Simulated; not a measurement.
# Pd2ISi2, BLYP: a self-consistent calculation at fixed positions

Program: an electronic-structure code (development build), plane waves with its own PAW datasets. The cell is a known structure type with other elements put in, at an estimated volume. It was generated, and needn't be a real material.

## Input

Lengths are in Å, energies in eV and positions fractional. Keys for the starting density, mixing and convergence are left out.

```yaml
crystal:
  lattice:
    - [0.0, 4.43008329, 0.0]
    - [4.43008329, 0.0, 0.0]
    - [2.21504114, 2.21504114, -5.44470064]
  atoms:
    - { symbol: Pd, position: [0.75, 0.25, 0.5] }
    - { symbol: Pd, position: [0.25, 0.75, 0.5] }
    - { symbol: I, position: [0.0, 0.0, 0.0] }
    - { symbol: Si, position: [0.375, 0.375, 0.25] }
    - { symbol: Si, position: [0.625, 0.625, 0.75] }
kpoints:
  mp_grid: { grid: [5, 5, 4], shift: [0.5, 0.5, 0.0] }
magnetization:
  spin_polarized: false
scf:
  occupations: { method: fermi_dirac, width: 0.1428 }
  lower_state_search: "off"
hamiltonian:
  pseudopotentials: { kind: paw }
  xc: blyp
basis:
  ecutwfc: 420
```

## Result

- Free energy: -22784.5976 eV per cell, -4556.9195 eV per atom (its zero depends on the PAW datasets)
- Energy extrapolated to zero smearing: -22784.5215 eV per cell
- Valence electrons: 61
- k-points at the start of the run: 33
- Spin: not polarised

Electrons near each atom are the smooth valence density's integral over a sphere (radii in Å: Pd 1.40, I 1.40, Si 1.40). The spheres may overlap, only waves up to 11 Å⁻¹ are summed, and the values aren't ionic charges.

| Atom | Electrons |
|---|---|
| Pd 1 | 17.24 |
| Pd 2 | 17.24 |
| I 3 | 15.04 |
| Si 4 | 3.09 |
| Si 5 | 3.09 |

Long-wave Fourier components of the smooth valence density, as its integral over the cell times exp(-iG·r), in electrons:

| h k l | d, Å | Re | Im |
|---|---|---|---|
| 0 0 1 | 5.445 | -17.0 | 0.00 |
| 0 1 0 | 4.104 | 9.80 | 0.00 |
| 0 1 1 | 4.104 | 9.80 | 0.00 |
| 1 0 0 | 4.104 | 9.80 | 0.00 |
| 1 0 1 | 4.104 | 9.80 | 0.00 |
| 1 1 1 | 3.132 | -11.3 | 0.00 |
| 1 -1 0 | 3.132 | -11.3 | 0.00 |
| 0 1 2 | 2.808 | 10.7 | 0.00 |
| 0 1 -1 | 2.808 | 10.7 | 0.00 |
| 1 0 2 | 2.808 | 10.7 | 0.00 |
| 1 0 -1 | 2.808 | 10.7 | 0.00 |
| 0 0 2 | 2.722 | 29.3 | 0.00 |
| 1 1 0 | 2.715 | 30.6 | 0.00 |
| 1 1 2 | 2.715 | 30.6 | 0.00 |

This state isn't known to be the ground state.
